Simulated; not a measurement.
# SrFe2As2, HSE06: a self-consistent calculation at fixed positions

Program: an electronic-structure code (development build), plane waves with its own PAW datasets. The cell is strained, with displaced atoms. It was generated, and needn't be a real material.

## Input

Lengths are in Å, energies in eV and positions fractional. Keys for the starting density, mixing and convergence are left out.

```yaml
crystal:
  lattice:
    - [-0.039032, 3.860038, 0.051882]
    - [3.86876, -0.039032, -0.029319]
    - [1.961052, 1.828771, -6.231108]
  atoms:
    - { symbol: Sr, position: [0.973931, 0.970674, 0.996032] }
    - { symbol: Fe, position: [0.263412, 0.735636, 0.512272] }
    - { symbol: Fe, position: [0.780314, 0.249504, 0.477957] }
    - { symbol: As, position: [0.33032, 0.389479, 0.287482] }
    - { symbol: As, position: [0.622048, 0.637971, 0.712932] }
kpoints:
  mp_grid: { grid: [3, 4, 2], shift: [0, 0, 0] }
magnetization:
  spin_polarized: false
scf:
  occupations: { method: fermi_dirac }
hamiltonian:
  pseudopotentials: { kind: paw }
  xc: hse06
basis:
  ecutwfc: 420
```

## Result

The hybrid ran on the mesh above. Its free energy and density were then corrected to a 5×5×3 mesh, by adding the change that a PBE run showed between the two meshes.

- Free energy: -22218.4956 eV per cell, -4443.6991 eV per atom (its zero depends on the PAW datasets)
- Valence electrons: 72
- k-points at the start of the run: 14
- Spin: not polarised

Electrons near each atom are the smooth valence density's integral over a sphere (radii in Å: Sr 1.40, Fe 1.40, As 1.40). The spheres may overlap, only waves up to 11 Å⁻¹ are summed, and the values aren't ionic charges.

| Atom | Electrons |
|---|---|
| Sr 1 | 8.04 |
| Fe 2 | 16.15 |
| Fe 3 | 16.11 |
| As 4 | 14.53 |
| As 5 | 14.48 |

Long-wave Fourier components of the smooth valence density, as its integral over the cell times exp(-iG·r), in electrons:

| h k l | d, Å | Re | Im |
|---|---|---|---|
| 0 0 1 | 6.240 | -27.6 | -0.68 |
| 1 0 0 | 3.714 | -6.67 | -1.30 |
| 0 1 1 | 3.710 | -7.84 | 2.13 |
| 0 1 0 | 3.679 | -11.6 | 2.40 |
| 1 0 1 | 3.659 | -7.13 | -1.18 |
| 0 0 2 | 3.120 | 9.12 | 1.69 |
| 1 0 -1 | 2.867 | 18.3 | 3.93 |
| 0 1 2 | 2.853 | 26.4 | -0.23 |
| 0 1 -1 | 2.812 | 23.7 | -0.60 |
| 1 0 2 | 2.793 | 17.5 | 3.67 |
| 1 -1 0 | 2.759 | 1.08 | 8.41 |
| 1 1 1 | 2.705 | 0.92 | 3.92 |
| 1 -1 -1 | 2.551 | 17.6 | -6.12 |
| 1 -1 1 | 2.497 | 22.0 | -3.51 |

This state isn't known to be the ground state.
